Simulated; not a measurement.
# Lu4Sb4S4P8Ga4Mg4, r2SCAN: a self-consistent calculation at fixed positions

Program: an electronic-structure code (development build), plane waves with its own PAW datasets. The cell is a stack of two films. It was generated, and needn't be a real material.

## Input

Lengths are in Å, energies in eV and positions fractional. Keys for the starting density, mixing and convergence are left out.

```yaml
crystal:
  lattice:
    - [6.335607, -0.045767, -0.064562]
    - [-0.045767, 6.16093, 0.033859]
    - [-0.181646, 0.095264, 17.225077]
  atoms:
    - { symbol: Lu, position: [0.241569, 0.226233, 0.371703] }
    - { symbol: Lu, position: [0.745469, 0.761561, 0.389516] }
    - { symbol: Lu, position: [0.292621, 0.735365, 0.183943] }
    - { symbol: Lu, position: [0.788672, 0.266476, 0.167697] }
    - { symbol: Sb, position: [0.893636, 0.874, 0.228293] }
    - { symbol: Sb, position: [0.390975, 0.126436, 0.126193] }
    - { symbol: Sb, position: [0.648018, 0.371591, 0.328282] }
    - { symbol: Sb, position: [0.141817, 0.619255, 0.026238] }
    - { symbol: S, position: [0.652329, 0.631507, 0.127388] }
    - { symbol: S, position: [0.147279, 0.377592, 0.227049] }
    - { symbol: S, position: [0.890974, 0.131404, 0.020225] }
    - { symbol: S, position: [0.395194, 0.861388, 0.333789] }
    - { symbol: P, position: [0.824788, 0.233088, 0.457856] }
    - { symbol: P, position: [0.33004, 0.730107, 0.72764] }
    - { symbol: P, position: [0.294943, 0.270835, 0.597269] }
    - { symbol: P, position: [0.774557, 0.775522, 0.865633] }
    - { symbol: P, position: [0.243173, 0.730429, 0.456881] }
    - { symbol: P, position: [0.746394, 0.229645, 0.730877] }
    - { symbol: P, position: [0.785753, 0.692809, 0.596729] }
    - { symbol: P, position: [0.287329, 0.190835, 0.863668] }
    - { symbol: Ga, position: [0.535623, 0.482904, 0.663422] }
    - { symbol: Ga, position: [0.028739, 0.980048, 0.932984] }
    - { symbol: Ga, position: [0.032836, 0.480026, 0.529672] }
    - { symbol: Ga, position: [0.538702, 0.984747, 0.79721] }
    - { symbol: Mg, position: [0.538243, 0.986676, 0.527825] }
    - { symbol: Mg, position: [0.030114, 0.479088, 0.796902] }
    - { symbol: Mg, position: [0.036036, 0.990294, 0.661396] }
    - { symbol: Mg, position: [0.535662, 0.482276, 0.933288] }
kpoints:
  mp_grid: { grid: [3, 3, 1], shift: [0.5, 0.0, 0.0] }
magnetization:
  spin_polarized: false
scf:
  occupations: { method: fermi_dirac, width: 0.041 }
  lower_state_search: "off"
hamiltonian:
  pseudopotentials: { kind: paw }
  xc: r2scan
total_charge: 1
basis:
  ecutwfc: 500
```

## Result

- Free energy: -117552.8732 eV per cell, -4198.3169 eV per atom (its zero depends on the PAW datasets)
- Energy extrapolated to zero smearing: -117552.8326 eV per cell
- Valence electrons: 315
- k-points at the start of the run: 5
- Spin: not polarised

Electrons near each atom are the smooth valence density's integral over a sphere (radii in Å: Lu 1.40, Sb 1.40, S 1.32, P 1.39, Ga 1.40, Mg 1.40). The spheres may overlap, only waves up to 11 Å⁻¹ are summed, and the values aren't ionic charges.

| Atom | Electrons |
|---|---|
| Lu 1 | 22.77 |
| Lu 2 | 22.89 |
| Lu 3 | 23.11 |
| Lu 4 | 23.08 |
| Sb 5 | 13.25 |
| Sb 6 | 13.15 |
| Sb 7 | 13.34 |
| Sb 8 | 12.94 |
| S 9 | 5.36 |
| S 10 | 5.47 |
| S 11 | 5.45 |
| S 12 | 5.46 |
| P 13 | 4.46 |
| P 14 | 4.48 |
| P 15 | 4.51 |
| P 16 | 4.52 |
| P 17 | 4.32 |
| P 18 | 4.54 |
| P 19 | 4.49 |
| P 20 | 4.45 |
| Ga 21 | 12.34 |
| Ga 22 | 12.48 |
| Ga 23 | 12.22 |
| Ga 24 | 12.34 |
| Mg 25 | 8.88 |
| Mg 26 | 8.79 |
| Mg 27 | 8.82 |
| Mg 28 | 8.67 |

Long-wave Fourier components of the smooth valence density, as its integral over the cell times exp(-iG·r), in electrons:

| h k l | d, Å | Re | Im |
|---|---|---|---|
| 0 0 1 | 17.222 | -5.16 | -59.3 |
| 0 0 2 | 8.611 | -27.9 | -1.34 |
| 1 0 0 | 6.334 | 0.20 | 2.22 |
| 0 1 0 | 6.160 | 0.26 | -0.98 |
| 1 0 -1 | 5.985 | 7.25 | -10.5 |
| 1 0 1 | 5.905 | 10.6 | -12.7 |
| 0 1 1 | 5.820 | 4.08 | 0.86 |
| 0 1 -1 | 5.780 | 8.41 | 3.79 |
| 0 0 3 | 5.740 | -15.9 | -11.1 |
| 1 0 -2 | 5.153 | 25.0 | -7.53 |
| 1 0 2 | 5.053 | 8.51 | -8.82 |
| 0 1 2 | 5.036 | -8.59 | 12.8 |
| 0 1 -2 | 4.985 | -5.32 | -5.27 |
| 1 -1 0 | 4.448 | -0.52 | -3.17 |

This state isn't known to be the ground state.
